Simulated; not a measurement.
# Eu3As3Na3, r2SCAN: a self-consistent calculation at fixed positions

Program: an electronic-structure code (development build), plane waves with its own PAW datasets. The cell is a known structure type with other elements put in, then strained and with its atoms displaced. It was generated, and needn't be a real material.

## Input

Lengths are in Å, energies in eV and positions fractional. Keys for the starting density, mixing and convergence are left out.

```yaml
crystal:
  lattice:
    - [4.079539, 7.323806, -0.118386]
    - [-3.933532, 7.239508, -0.067793]
    - [-0.029629, -0.062951, 4.630684]
  atoms:
    - { symbol: Eu, position: [0.578377, 0.424068, 0.532094] }
    - { symbol: Eu, position: [0.436421, 0.983053, 0.513011] }
    - { symbol: Eu, position: [0.987008, 0.580963, 0.487812] }
    - { symbol: As, position: [0.00478, 0.006566, 0.521464] }
    - { symbol: As, position: [0.325515, 0.334354, 0.010673] }
    - { symbol: As, position: [0.64521, 0.679791, 0.022989] }
    - { symbol: Na, position: [0.246449, 0.76269, 0.0097] }
    - { symbol: Na, position: [0.78045, 0.982002, 0.992948] }
    - { symbol: Na, position: [0.994389, 0.231507, 0.003605] }
kpoints:
  mp_grid: { grid: [3, 3, 4], shift: [0.5, 0.5, 0.5] }
magnetization:
  spin_polarized: false
scf:
  occupations: { method: fermi_dirac }
  lower_state_search: standard
hamiltonian:
  pseudopotentials: { kind: paw }
  xc: r2scan
basis:
  ecutwfc: 500
```

## Result

- Free energy: -45385.2491 eV per cell, -5042.8055 eV per atom (its zero depends on the PAW datasets)
- Energy extrapolated to zero smearing: -45384.9997 eV per cell
- Valence electrons: 123
- k-points at the start of the run: 18
- Spin: not polarised

Electrons near each atom are the smooth valence density's integral over a sphere (radii in Å: Eu 1.40, As 1.40, Na 1.40). The spheres may overlap, only waves up to 11 Å⁻¹ are summed, and the values aren't ionic charges.

| Atom | Electrons |
|---|---|
| Eu 1 | 14.66 |
| Eu 2 | 14.67 |
| Eu 3 | 14.67 |
| As 4 | 13.97 |
| As 5 | 13.94 |
| As 6 | 14.03 |
| Na 7 | 8.30 |
| Na 8 | 8.28 |
| Na 9 | 8.29 |

Long-wave Fourier components of the smooth valence density, as its integral over the cell times exp(-iG·r), in electrons:

| h k l | d, Å | Re | Im |
|---|---|---|---|
| 1 1 0 | 7.279 | -1.42 | -3.34 |
| 1 0 0 | 7.080 | -2.88 | 0.79 |
| 0 1 0 | 6.959 | -0.54 | 2.94 |
| 0 0 1 | 4.629 | -2.55 | 1.36 |
| 2 1 0 | 4.188 | 15.7 | 9.01 |
| 1 2 0 | 4.114 | 16.4 | -10.5 |
| 1 -1 0 | 4.006 | 16.6 | -2.83 |
| 1 1 -1 | 3.953 | -4.63 | -3.70 |
| 1 0 -1 | 3.917 | -5.44 | -1.67 |
| 1 1 1 | 3.861 | -5.28 | 5.61 |
| 0 1 -1 | 3.858 | -7.71 | -2.56 |
| 0 1 1 | 3.851 | -2.59 | 2.67 |
| 1 0 1 | 3.833 | -6.79 | -3.55 |
| 2 2 0 | 3.639 | 17.5 | -3.86 |

This state isn't known to be the ground state.
